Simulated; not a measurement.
# Ti2Na2S4, PBEsol: a self-consistent calculation at fixed positions

Program: an electronic-structure code (development build), plane waves with its own PAW datasets. The cell is disordered. It was generated, and needn't be a real material.

## Input

Lengths are in Å, energies in eV and positions fractional. Keys for the starting density, mixing and convergence are left out.

```yaml
crystal:
  lattice:
    - [5.603445, 0.981125, -0.038892]
    - [-0.476838, 4.996815, -0.286342]
    - [-0.402258, -0.188705, 5.714848]
  atoms:
    - { symbol: Ti, position: [0.43457, 0.49034, 0.186556] }
    - { symbol: Ti, position: [0.506706, 0.742408, 0.735555] }
    - { symbol: Na, position: [0.776295, 0.217653, 0.804701] }
    - { symbol: Na, position: [0.244413, 0.268556, 0.609694] }
    - { symbol: S, position: [0.838325, 0.546172, 0.459295] }
    - { symbol: S, position: [0.534691, 0.98906, 0.322496] }
    - { symbol: S, position: [0.94119, 0.149933, 0.245715] }
    - { symbol: S, position: [0.24443, 0.042472, 0.015195] }
kpoints:
  mp_grid: { grid: [3, 4, 3], shift: [0.0, 0.5, 0.5] }
magnetization:
  spin_polarized: false
scf:
  occupations: { method: fermi_dirac, width: 0.1307 }
  lower_state_search: "off"
hamiltonian:
  pseudopotentials: { kind: paw }
  xc: pbesol
basis:
  ecutwfc: 420
```

## Result

- Free energy: -11438.3651 eV per cell, -1429.7956 eV per atom (its zero depends on the PAW datasets)
- Energy extrapolated to zero smearing: -11438.1143 eV per cell
- Valence electrons: 66
- k-points at the start of the run: 18
- Spin: not polarised

Electrons near each atom are the smooth valence density's integral over a sphere (radii in Å: Ti 1.40, Na 1.40, S 1.32). The spheres may overlap, only waves up to 11 Å⁻¹ are summed, and the values aren't ionic charges.

| Atom | Electrons |
|---|---|
| Ti 1 | 10.61 |
| Ti 2 | 10.66 |
| Na 3 | 8.42 |
| Na 4 | 8.54 |
| S 5 | 5.28 |
| S 6 | 5.32 |
| S 7 | 5.32 |
| S 8 | 5.43 |

Long-wave Fourier components of the smooth valence density, as its integral over the cell times exp(-iG·r), in electrons:

| h k l | d, Å | Re | Im |
|---|---|---|---|
| 0 0 1 | 5.696 | -2.41 | 2.74 |
| 1 0 0 | 5.655 | -15.4 | -1.64 |
| 0 1 0 | 4.997 | -2.46 | -9.48 |
| 1 0 -1 | 4.174 | 0.85 | 0.24 |
| 0 1 -1 | 3.909 | 3.43 | -3.44 |
| 1 1 0 | 3.886 | 3.65 | -11.3 |
| 1 0 1 | 3.869 | -5.28 | -0.99 |
| 0 1 1 | 3.621 | 3.01 | 3.57 |
| 1 -1 0 | 3.618 | 6.79 | 12.3 |
| 1 1 -1 | 3.392 | 5.00 | 3.88 |
| 1 -1 1 | 3.064 | -7.47 | -5.66 |
| 1 1 1 | 3.055 | 20.6 | -2.67 |
| 1 -1 -1 | 3.044 | 3.48 | 5.82 |
| 0 0 2 | 2.848 | -14.6 | -5.90 |

This state isn't known to be the ground state.
